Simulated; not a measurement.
# BrPd2Si2, r2SCAN with spin-orbit coupling: a self-consistent calculation at fixed positions

Program: an electronic-structure code (development build), plane waves with its own PAW datasets. The cell is a known structure type with other elements put in, at an estimated volume. It was generated, and needn't be a real material.

## Input

Lengths are in Å, energies in eV and positions fractional. Keys for the starting density, mixing and convergence are left out.

```yaml
crystal:
  lattice:
    - [0.0, 4.135511, 0.0]
    - [4.135511, 0.0, 0.0]
    - [2.067756, 2.067756, -5.038341]
  atoms:
    - { symbol: Br, position: [0.0, 0.0, 0.0] }
    - { symbol: Pd, position: [0.75, 0.25, 0.5], spin: 1, spin_axis: [0.35495, 0.35495, -0.86488] }
    - { symbol: Pd, position: [0.25, 0.75, 0.5], spin: 1, spin_axis: [0.35495, 0.35495, -0.86488] }
    - { symbol: Si, position: [0.383, 0.383, 0.234] }
    - { symbol: Si, position: [0.617, 0.617, 0.766] }
kpoints:
  mp_grid: { grid: [5, 5, 4], shift: [0.5, 0.5, 0.0] }
magnetization:
  noncollinear: true
  spin_orbit: true
scf:
  occupations: { method: fermi_dirac, width: 0.0254 }
hamiltonian:
  pseudopotentials: { kind: paw_fr }
  xc: r2scan
basis:
  ecutwfc: 500
```

## Result

- Free energy: -18024.5539 eV per cell, -3604.9108 eV per atom (its zero depends on the PAW datasets)
- Energy extrapolated to zero smearing: -18024.5501 eV per cell
- Valence electrons: 51
- k-points at the start of the run: 33
- Spin: spinor wavefunctions, with every site's spin moment under 0.01 μB

Electrons near each atom are the smooth valence density's integral over a sphere (radii in Å: Br 1.40, Pd 1.40, Si 1.40). The spheres may overlap, only waves up to 11 Å⁻¹ are summed, and the values aren't ionic charges.

| Atom | Electrons |
|---|---|
| Br 1 | 6.03 |
| Pd 2 | 17.49 |
| Pd 3 | 17.49 |
| Si 4 | 3.49 |
| Si 5 | 3.49 |

Long-wave Fourier components of the smooth valence density, as its integral over the cell times exp(-iG·r), in electrons:

| h k l | d, Å | Re | Im |
|---|---|---|---|
| 0 0 1 | 5.038 | -24.9 | 0.00 |
| 0 1 1 | 3.826 | 1.44 | 0.00 |
| 1 0 1 | 3.826 | 1.44 | 0.00 |
| 0 1 0 | 3.826 | 1.44 | 0.00 |
| 1 0 0 | 3.826 | 1.44 | 0.00 |
| 1 -1 0 | 2.924 | -18.1 | 0.00 |
| 1 1 1 | 2.924 | -18.1 | 0.00 |
| 0 1 2 | 2.607 | 2.85 | 0.00 |
| 1 0 2 | 2.607 | 2.85 | 0.00 |
| 0 1 -1 | 2.607 | 2.85 | 0.00 |
| 1 0 -1 | 2.607 | 2.85 | 0.00 |
| 1 1 2 | 2.529 | 22.0 | 0.00 |
| 1 -1 1 | 2.529 | 22.0 | 0.00 |
| 1 -1 -1 | 2.529 | 22.0 | 0.00 |

This state isn't known to be the ground state.
